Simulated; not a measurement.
# Os2K2, PBE: a self-consistent calculation at fixed positions

Program: an electronic-structure code (development build), plane waves with its own PAW datasets. The cell is a known structure type with other elements put in, at an estimated volume. It was generated, and needn't be a real material.

## Input

Lengths are in Å, energies in eV and positions fractional. Keys for the starting density, mixing and convergence are left out.

```yaml
crystal:
  lattice:
    - [2.533303, 4.387809, 0.0]
    - [-2.533303, 4.387809, 0.0]
    - [0.0, 0.0, 5.430296]
  atoms:
    - { symbol: Os, position: [0.0, 0.0, 0.0] }
    - { symbol: Os, position: [0.0, 0.0, 0.5] }
    - { symbol: K, position: [0.3333, 0.3334, 0.25] }
    - { symbol: K, position: [0.6666, 0.6667, 0.75] }
kpoints:
  mp_grid: { grid: [4, 4, 4], shift: [0.0, 0.0, 0.5] }
magnetization:
  spin_polarized: false
scf:
  occupations: { method: fermi_dirac, width: 0.0224 }
  lower_state_search: "off"
hamiltonian:
  pseudopotentials: { kind: paw }
  xc: pbe
basis:
  ecutwfc: 420
```

## Result

- Free energy: -25836.1454 eV per cell, -6459.0363 eV per atom (its zero depends on the PAW datasets)
- Energy extrapolated to zero smearing: -25836.1246 eV per cell
- Valence electrons: 50
- k-points at the start of the run: 14
- Spin: not polarised

Electrons near each atom are the smooth valence density's integral over a sphere (radii in Å: Os 1.40, K 1.40). The spheres may overlap, only waves up to 11 Å⁻¹ are summed, and the values aren't ionic charges.

| Atom | Electrons |
|---|---|
| Os 1 | 14.49 |
| Os 2 | 14.49 |
| K 3 | 7.93 |
| K 4 | 7.93 |

Long-wave Fourier components of the smooth valence density, as its integral over the cell times exp(-iG·r), in electrons:

| h k l | d, Å | Re | Im |
|---|---|---|---|
| 0 1 0 | 4.388 | 17.6 | 0.00 |
| 1 0 0 | 4.388 | 17.6 | 0.00 |
| 1 1 0 | 4.388 | 17.6 | 0.00 |
| 0 1 1 | 3.413 | -9.74 | 0.00 |
| 0 1 -1 | 3.413 | 9.74 | 0.00 |
| 1 0 1 | 3.413 | -9.74 | 0.00 |
| 1 0 -1 | 3.413 | 9.74 | 0.00 |
| 1 1 1 | 3.413 | 9.74 | 0.00 |
| 1 1 -1 | 3.413 | -9.74 | 0.00 |
| 0 0 2 | 2.715 | 7.01 | 0.00 |
| 1 -1 0 | 2.533 | 23.1 | 0.01 |
| 1 2 0 | 2.533 | 23.1 | 0.00 |
| 2 1 0 | 2.533 | 23.1 | 0.00 |
| 0 1 2 | 2.309 | 16.8 | 0.00 |

This state isn't known to be the ground state.
